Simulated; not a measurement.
# Tl4Cl6, r2SCAN with spin-orbit coupling: a self-consistent calculation at fixed positions

Program: an electronic-structure code (development build), plane waves with its own PAW datasets. The cell is a known structure type with other elements put in, at an estimated volume. It was generated, and needn't be a real material.

## Input

Lengths are in Å, energies in eV and positions fractional. Keys for the starting density, mixing and convergence are left out.

```yaml
crystal:
  lattice:
    - [0.0, 6.245079, 0.0]
    - [3.141374, -3.122539, 5.499634]
    - [5.15728, 0.0, -5.499634]
  atoms:
    - { symbol: Tl, position: [0.438, 0.16, 0.135] }
    - { symbol: Tl, position: [0.722, 0.16, 0.635] }
    - { symbol: Tl, position: [0.839, 0.0, 0.0] }
    - { symbol: Tl, position: [0.161, 0.0, 0.5] }
    - { symbol: Cl, position: [0.074, 0.426, 0.474] }
    - { symbol: Cl, position: [0.352, 0.426, 0.974] }
    - { symbol: Cl, position: [0.518, 0.78, 0.299] }
    - { symbol: Cl, position: [0.262, 0.78, 0.799] }
    - { symbol: Cl, position: [0.924, 0.562, 0.081] }
    - { symbol: Cl, position: [0.638, 0.562, 0.581] }
kpoints:
  mp_grid: { grid: [3, 3, 3], shift: [0.0, 0.5, 0.0] }
magnetization:
  noncollinear: true
  spin_orbit: true
scf:
  occupations: { method: cold, width: 0.0589 }
hamiltonian:
  pseudopotentials: { kind: paw_fr }
  xc: r2scan
basis:
  ecutwfc: 500
```

## Result

- Free energy: -52206.6151 eV per cell, -5220.6615 eV per atom (its zero depends on the PAW datasets)
- Energy extrapolated to zero smearing: -52206.6145 eV per cell
- Valence electrons: 94
- k-points at the start of the run: 10
- Spin: spinor wavefunctions, with every site's spin moment under 0.01 μB

Electrons near each atom are the smooth valence density's integral over a sphere (radii in Å: Tl 1.40, Cl 1.28). The spheres may overlap, only waves up to 11 Å⁻¹ are summed, and the values aren't ionic charges.

| Atom | Electrons |
|---|---|
| Tl 1 | 11.14 |
| Tl 2 | 11.14 |
| Tl 3 | 11.10 |
| Tl 4 | 11.10 |
| Cl 5 | 6.09 |
| Cl 6 | 6.09 |
| Cl 7 | 6.08 |
| Cl 8 | 6.08 |
| Cl 9 | 6.06 |
| Cl 10 | 6.06 |

Long-wave Fourier components of the smooth valence density, as its integral over the cell times exp(-iG·r), in electrons:

| h k l | d, Å | Re | Im |
|---|---|---|---|
| 0 1 0 | 6.053 | 13.3 | -7.17 |
| 1 0 0 | 5.550 | -3.54 | 1.09 |
| 1 -1 0 | 5.550 | -3.54 | -1.09 |
| 1 0 -1 | 4.715 | 0.80 | -2.20 |
| 1 -1 1 | 4.715 | -0.80 | -2.20 |
| 1 0 1 | 4.136 | -8.06 | 6.80 |
| 1 -1 -1 | 4.136 | 8.06 | 6.80 |
| 0 0 2 | 3.603 | 19.9 | -15.7 |
| 0 1 -2 | 3.596 | 16.6 | -3.87 |
| 1 1 -1 | 3.409 | -4.14 | 3.16 |
| 1 -2 1 | 3.409 | 4.14 | 3.16 |
| 1 1 0 | 3.389 | 3.91 | 4.33 |
| 1 -2 0 | 3.389 | 3.91 | -4.33 |
| 1 0 -2 | 3.227 | 1.97 | -5.23 |

A later search on this cell and these settings reached a lower state, so the state above isn't the ground state.
